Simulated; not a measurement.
# Bi2Mg2Sr, PBE: a self-consistent calculation at fixed positions

Program: an electronic-structure code (development build), plane waves with its own PAW datasets. The cell is a known structure type with other elements put in, at an estimated volume. It was generated, and needn't be a real material.

## Input

Lengths are in Å, energies in eV and positions fractional. Keys for the starting density, mixing and convergence are left out.

```yaml
crystal:
  lattice:
    - [2.366793, 4.099401, 0.0]
    - [-2.366793, 4.099401, 0.0]
    - [0.0, 0.0, 8.006187]
  atoms:
    - { symbol: Bi, position: [0.3333, 0.3334, 0.2641] }
    - { symbol: Bi, position: [0.6667, 0.6666, 0.7359] }
    - { symbol: Mg, position: [0.3333, 0.3334, 0.6274] }
    - { symbol: Mg, position: [0.6667, 0.6666, 0.3726] }
    - { symbol: Sr, position: [0.0, 0.0, 0.0] }
kpoints:
  mp_grid: { grid: [5, 5, 3], shift: [0.0, 0.0, 0.5] }
magnetization:
  spin_polarized: false
scf:
  occupations: { method: fermi_dirac }
  lower_state_search: "off"
hamiltonian:
  pseudopotentials: { kind: paw }
  xc: pbe
basis:
  ecutwfc: 420
```

## Result

- Free energy: -32187.7902 eV per cell, -6437.5580 eV per atom (its zero depends on the PAW datasets)
- Energy extrapolated to zero smearing: -32187.7894 eV per cell
- Valence electrons: 60
- k-points at the start of the run: 24
- Spin: not polarised

Electrons near each atom are the smooth valence density's integral over a sphere (radii in Å: Bi 1.40, Mg 1.40, Sr 1.40). The spheres may overlap, only waves up to 11 Å⁻¹ are summed, and the values aren't ionic charges.

| Atom | Electrons |
|---|---|
| Bi 1 | 13.08 |
| Bi 2 | 13.08 |
| Mg 3 | 8.92 |
| Mg 4 | 8.92 |
| Sr 5 | 7.99 |

Long-wave Fourier components of the smooth valence density, as its integral over the cell times exp(-iG·r), in electrons:

| h k l | d, Å | Re | Im |
|---|---|---|---|
| 0 0 1 | 8.006 | -6.74 | 0.00 |
| 0 1 0 | 4.099 | -12.3 | 0.00 |
| 1 0 0 | 4.099 | -12.3 | 0.00 |
| 1 1 0 | 4.099 | -12.3 | 0.00 |
| 0 0 2 | 4.003 | -14.7 | 0.00 |
| 0 1 1 | 3.649 | 4.74 | 0.00 |
| 0 1 -1 | 3.649 | 18.8 | 0.00 |
| 1 0 1 | 3.649 | 4.73 | 0.00 |
| 1 0 -1 | 3.649 | 18.8 | 0.00 |
| 1 1 1 | 3.649 | 18.8 | 0.00 |
| 1 1 -1 | 3.649 | 4.73 | 0.00 |
| 0 1 2 | 2.864 | 2.26 | 0.00 |
| 0 1 -2 | 2.864 | 21.6 | 0.00 |
| 1 0 2 | 2.864 | 2.25 | 0.00 |

This state isn't known to be the ground state.
